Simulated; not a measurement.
# Mo4Ni4, PBE with spin-orbit coupling: a self-consistent calculation at fixed positions

Program: an electronic-structure code (development build), plane waves with its own PAW datasets. The cell is a known structure type with other elements put in, at an estimated volume. It was generated, and needn't be a real material.

## Input

Lengths are in Å, energies in eV and positions fractional. Keys for the starting density, mixing and convergence are left out.

```yaml
crystal:
  lattice:
    - [3.655135, 0.0, 0.0]
    - [-0.005535, 6.343623, 0.0]
    - [0.0, 0.0, 4.887433]
  atoms:
    - { symbol: Mo, position: [0.249, 0.181, 0.132], spin: 2, spin_axis: [0.0, 0.0, 1.0] }
    - { symbol: Mo, position: [0.751, 0.319, 0.632], spin: 2, spin_axis: [0.0, 0.0, 1.0] }
    - { symbol: Mo, position: [0.751, 0.819, 0.868], spin: 2, spin_axis: [0.0, 0.0, 1.0] }
    - { symbol: Mo, position: [0.249, 0.681, 0.368], spin: 2, spin_axis: [0.0, 0.0, 1.0] }
    - { symbol: Ni, position: [0.245, 0.037, 0.622], spin: 2, spin_axis: [0.0, 0.0, 1.0] }
    - { symbol: Ni, position: [0.755, 0.463, 0.122], spin: 2, spin_axis: [0.0, 0.0, 1.0] }
    - { symbol: Ni, position: [0.755, 0.963, 0.378], spin: 2, spin_axis: [0.0, 0.0, 1.0] }
    - { symbol: Ni, position: [0.245, 0.537, 0.878], spin: 2, spin_axis: [0.0, 0.0, 1.0] }
kpoints:
  mp_grid: { grid: [5, 3, 4], shift: [0.5, 0.5, 0.0] }
magnetization:
  noncollinear: true
  spin_orbit: true
scf:
  occupations: { method: fermi_dirac }
hamiltonian:
  pseudopotentials: { kind: paw_fr }
  xc: pbe
basis:
  ecutwfc: 420
```

## Result

- Free energy: -43186.4712 eV per cell, -5398.3089 eV per atom (its zero depends on the PAW datasets)
- Energy extrapolated to zero smearing: -43186.3028 eV per cell
- Valence electrons: 128
- k-points at the start of the run: 24
- Spin: spinor wavefunctions, with every site's spin moment under 0.01 μB

Electrons near each atom are the smooth valence density's integral over a sphere (radii in Å: Mo 1.40, Ni 1.38). The spheres may overlap, only waves up to 11 Å⁻¹ are summed, and the values aren't ionic charges.

| Atom | Electrons |
|---|---|
| Mo 1 | 12.61 |
| Mo 2 | 12.61 |
| Mo 3 | 12.61 |
| Mo 4 | 12.61 |
| Ni 5 | 18.29 |
| Ni 6 | 18.29 |
| Ni 7 | 18.29 |
| Ni 8 | 18.29 |

Long-wave Fourier components of the smooth valence density, as the integral over the cell of the density times exp(-iG·r), in electrons:

| h k l | d, Å | Re | Im |
|---|---|---|---|
| 0 1 1 | 3.872 | -31.4 | 0.00 |
| 0 1 -1 | 3.872 | -31.4 | 0.00 |
| 1 0 0 | 3.655 | 2.10 | 0.00 |
| 0 2 0 | 3.172 | 28.8 | 0.00 |
| 1 0 1 | 2.927 | 15.2 | 0.00 |
| 1 0 -1 | 2.927 | -15.2 | 0.00 |
| 0 2 1 | 2.661 | 0.86 | 0.00 |
| 0 2 -1 | 2.661 | -0.86 | 0.00 |
| 1 -1 1 | 2.659 | 6.76 | 0.00 |
| 1 -1 -1 | 2.659 | 6.76 | 0.00 |
| 1 1 1 | 2.657 | -8.91 | 0.00 |
| 1 1 -1 | 2.657 | -8.91 | 0.00 |
| 0 0 2 | 2.444 | -0.26 | 0.00 |
| 1 -2 0 | 2.397 | 40.2 | 0.00 |

This state isn't known to be the ground state.
